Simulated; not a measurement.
# KLaO2, PBE: a self-consistent calculation at fixed positions

Program: an electronic-structure code (development build), plane waves with its own PAW datasets. The cell is strained, with displaced atoms. It was generated, and needn't be a real material.

## Input

Lengths are in Å, energies in eV and positions fractional. Keys for the starting density, mixing and convergence are left out.

```yaml
crystal:
  lattice:
    - [3.636071, -0.027044, -0.031091]
    - [-1.841456, 3.144929, 0.00784]
    - [-1.878249, 1.042328, 6.102576]
  atoms:
    - { symbol: K, position: [0.00773, 0.019869, 0.999128] }
    - { symbol: La, position: [0.490774, 0.497551, 0.500194] }
    - { symbol: O, position: [0.211076, 0.745009, 0.705272] }
    - { symbol: O, position: [0.775908, 0.277727, 0.287678] }
kpoints:
  mp_grid: { grid: [6, 6, 3], shift: [0.0, 0.5, 0.0] }
magnetization:
  spin_polarized: false
scf:
  occupations: { method: fermi_dirac }
  lower_state_search: "off"
hamiltonian:
  pseudopotentials: { kind: paw }
  xc: pbe
basis:
  ecutwfc: 420
```

## Result

- Free energy: -8928.1255 eV per cell, -2232.0314 eV per atom (its zero depends on the PAW datasets)
- Energy extrapolated to zero smearing: -8928.1255 eV per cell
- Valence electrons: 32
- k-points at the start of the run: 54
- Spin: not polarised

Electrons near each atom are the smooth valence density's integral over a sphere (radii in Å: K 1.40, La 1.40, O 0.95). The spheres may overlap, only waves up to 11 Å⁻¹ are summed, and the values aren't ionic charges.

| Atom | Electrons |
|---|---|
| K 1 | 7.93 |
| La 2 | 8.35 |
| O 3 | 5.65 |
| O 4 | 5.65 |

Long-wave Fourier components of the smooth valence density, as the integral over the cell of the density times exp(-iG·r), in electrons:

| h k l | d, Å | Re | Im |
|---|---|---|---|
| 0 0 1 | 6.089 | -3.69 | -0.02 |
| 1 -1 -1 | 3.125 | 2.41 | 0.32 |
| 0 1 0 | 3.089 | -0.06 | -0.65 |
| 1 0 0 | 3.070 | 2.87 | -0.42 |
| 0 0 2 | 3.044 | 1.29 | -0.31 |
| 1 -1 0 | 2.979 | 0.01 | -0.47 |
| 1 0 -1 | 2.971 | -0.09 | -0.20 |
| 0 1 1 | 2.957 | 0.45 | -0.12 |
| 1 -1 -2 | 2.616 | 15.2 | 0.95 |
| 0 1 -1 | 2.589 | 15.5 | -1.28 |
| 1 0 1 | 2.558 | 14.6 | 0.45 |
| 1 0 -2 | 2.395 | 3.71 | -0.40 |
| 1 -1 1 | 2.377 | 3.99 | 0.57 |
| 0 1 2 | 2.371 | 5.70 | -0.59 |

This state isn't known to be the ground state.
